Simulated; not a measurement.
# BHoCo3, PBE: a self-consistent calculation at fixed positions

Program: an electronic-structure code (development build), plane waves with its own PAW datasets. The cell is a known structure type with other elements put in, then strained and with its atoms displaced. It was generated, and needn't be a real material.

## Input

Lengths are in Å, energies in eV and positions fractional. Keys for the starting density, mixing and convergence are left out.

```yaml
crystal:
  lattice:
    - [3.860655, 0.064369, 0.111354]
    - [0.064369, 4.028747, 0.073361]
    - [0.111354, 0.073361, 4.10098]
  atoms:
    - { symbol: B, position: [0.490605, 0.534244, 0.490972] }
    - { symbol: Ho, position: [0.999493, 0.992725, 0.006662] }
    - { symbol: Co, position: [0.975322, 0.51629, 0.495948] }
    - { symbol: Co, position: [0.506628, 0.022337, 0.523623] }
    - { symbol: Co, position: [0.510839, 0.47931, 0.024305] }
kpoints:
  mp_grid: { grid: [5, 5, 5], shift: [0.5, 0.5, 0.5] }
magnetization:
  spin_polarized: false
scf:
  occupations: { method: fermi_dirac }
  lower_state_search: "off"
hamiltonian:
  pseudopotentials: { kind: paw }
  xc: pbe
basis:
  ecutwfc: 420
```

## Result

- Free energy: -26851.9151 eV per cell, -5370.3830 eV per atom (its zero depends on the PAW datasets)
- Energy extrapolated to zero smearing: -26851.4783 eV per cell
- Valence electrons: 75
- k-points at the start of the run: 63
- Spin: not polarised

Electrons near each atom are the smooth valence density's integral over a sphere (radii in Å: B 1.15, Ho 1.40, Co 1.39). The spheres may overlap, only waves up to 11 Å⁻¹ are summed, and the values aren't ionic charges.

| Atom | Electrons |
|---|---|
| B 1 | 3.38 |
| Ho 2 | 19.13 |
| Co 3 | 17.06 |
| Co 4 | 16.93 |
| Co 5 | 16.90 |

Long-wave Fourier components of the smooth valence density, as its integral over the cell times exp(-iG·r), in electrons:

| h k l | d, Å | Re | Im |
|---|---|---|---|
| 0 0 1 | 4.094 | -0.16 | -1.24 |
| 0 1 0 | 4.025 | -0.07 | -1.23 |
| 1 0 0 | 3.855 | -0.31 | 3.68 |
| 0 1 1 | 2.921 | 2.67 | 2.72 |
| 1 0 1 | 2.887 | 2.41 | -2.20 |
| 1 1 0 | 2.829 | 2.21 | 2.75 |
| 0 1 -1 | 2.822 | 2.31 | -4.32 |
| 1 -1 0 | 2.742 | 2.05 | -6.84 |
| 1 0 -1 | 2.732 | 1.93 | -0.75 |
| 1 1 1 | 2.401 | 42.8 | -3.55 |
| 1 -1 1 | 2.295 | 40.9 | -2.41 |
| 1 -1 -1 | 2.262 | 40.9 | 4.39 |
| 1 1 -1 | 2.260 | 41.2 | 3.35 |
| 0 0 2 | 2.047 | 38.4 | -6.02 |

This state isn't known to be the ground state.
